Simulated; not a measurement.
# Sr2Au10, a composed functional: a self-consistent calculation at fixed positions

Program: an electronic-structure code (development build), plane waves with its own PAW datasets. The cell is strained, with displaced atoms. It was generated, and needn't be a real material.

## Input

Lengths are in Å, energies in eV and positions fractional. Keys for the starting density, mixing and convergence are left out.

```yaml
crystal:
  lattice:
    - [3.020316, 5.011631, -0.061761]
    - [-2.649327, 4.79744, 0.087549]
    - [-0.244966, 0.024427, 9.205083]
  atoms:
    - { symbol: Sr, position: [0.992183, 0.000896, 0.011598] }
    - { symbol: Sr, position: [0.02362, 0.027232, 0.483951] }
    - { symbol: Au, position: [0.307482, 0.332744, 0.000486] }
    - { symbol: Au, position: [0.349126, 0.402134, 0.496622] }
    - { symbol: Au, position: [0.654075, 0.671463, 0.01051] }
    - { symbol: Au, position: [0.694646, 0.66166, 0.483749] }
    - { symbol: Au, position: [0.527005, 0.524165, 0.253864] }
    - { symbol: Au, position: [0.514738, 0.475841, 0.761667] }
    - { symbol: Au, position: [0.523772, 0.025509, 0.242927] }
    - { symbol: Au, position: [0.507475, 0.977224, 0.746955] }
    - { symbol: Au, position: [0.957187, 0.521391, 0.248222] }
    - { symbol: Au, position: [0.997881, 0.497324, 0.765091] }
kpoints:
  mp_grid: { grid: [4, 4, 2], shift: [0.5, 0.5, 0.5] }
magnetization:
  spin_polarized: false
scf:
  occupations: { method: fermi_dirac }
  lower_state_search: "off"
hamiltonian:
  pseudopotentials: { kind: paw }
  xc: { exchange: r2scan, correlation: pbe }
basis:
  ecutwfc: 500
```

## Result

- Free energy: -138730.4962 eV per cell, -11560.8747 eV per atom (its zero depends on the PAW datasets)
- Energy extrapolated to zero smearing: -138730.4251 eV per cell
- Valence electrons: 210
- k-points at the start of the run: 16
- Spin: not polarised

Electrons near each atom are the smooth valence density's integral over a sphere (radii in Å: Sr 1.40, Au 1.40). The spheres may overlap, only waves up to 11 Å⁻¹ are summed, and the values aren't ionic charges.

| Atom | Electrons |
|---|---|
| Sr 1 | 7.99 |
| Sr 2 | 8.00 |
| Au 3 | 17.94 |
| Au 4 | 17.88 |
| Au 5 | 18.00 |
| Au 6 | 17.98 |
| Au 7 | 18.12 |
| Au 8 | 17.90 |
| Au 9 | 18.00 |
| Au 10 | 17.88 |
| Au 11 | 18.07 |
| Au 12 | 17.87 |

Long-wave Fourier components of the smooth valence density, as the integral over the cell of the density times exp(-iG·r), in electrons:

| h k l | d, Å | Re | Im |
|---|---|---|---|
| 0 0 1 | 9.195 | 3.31 | -5.09 |
| 1 0 0 | 5.063 | -47.0 | 11.2 |
| 1 1 0 | 4.894 | -44.4 | -3.67 |
| 0 1 0 | 4.741 | -53.2 | 4.72 |
| 0 0 2 | 4.598 | -17.2 | 5.60 |
| 1 0 -1 | 4.519 | -7.83 | -2.45 |
| 1 0 1 | 4.356 | 8.91 | -1.74 |
| 1 1 1 | 4.335 | -11.1 | -2.07 |
| 1 1 -1 | 4.305 | -5.02 | -2.69 |
| 0 1 1 | 4.300 | 7.76 | -2.73 |
| 0 1 -1 | 4.133 | -0.29 | -3.57 |
| 1 0 -2 | 3.480 | 13.4 | -11.7 |
| 0 1 2 | 3.384 | 5.70 | -5.81 |
| 1 1 2 | 3.365 | 14.6 | 4.29 |

This state isn't known to be the ground state.
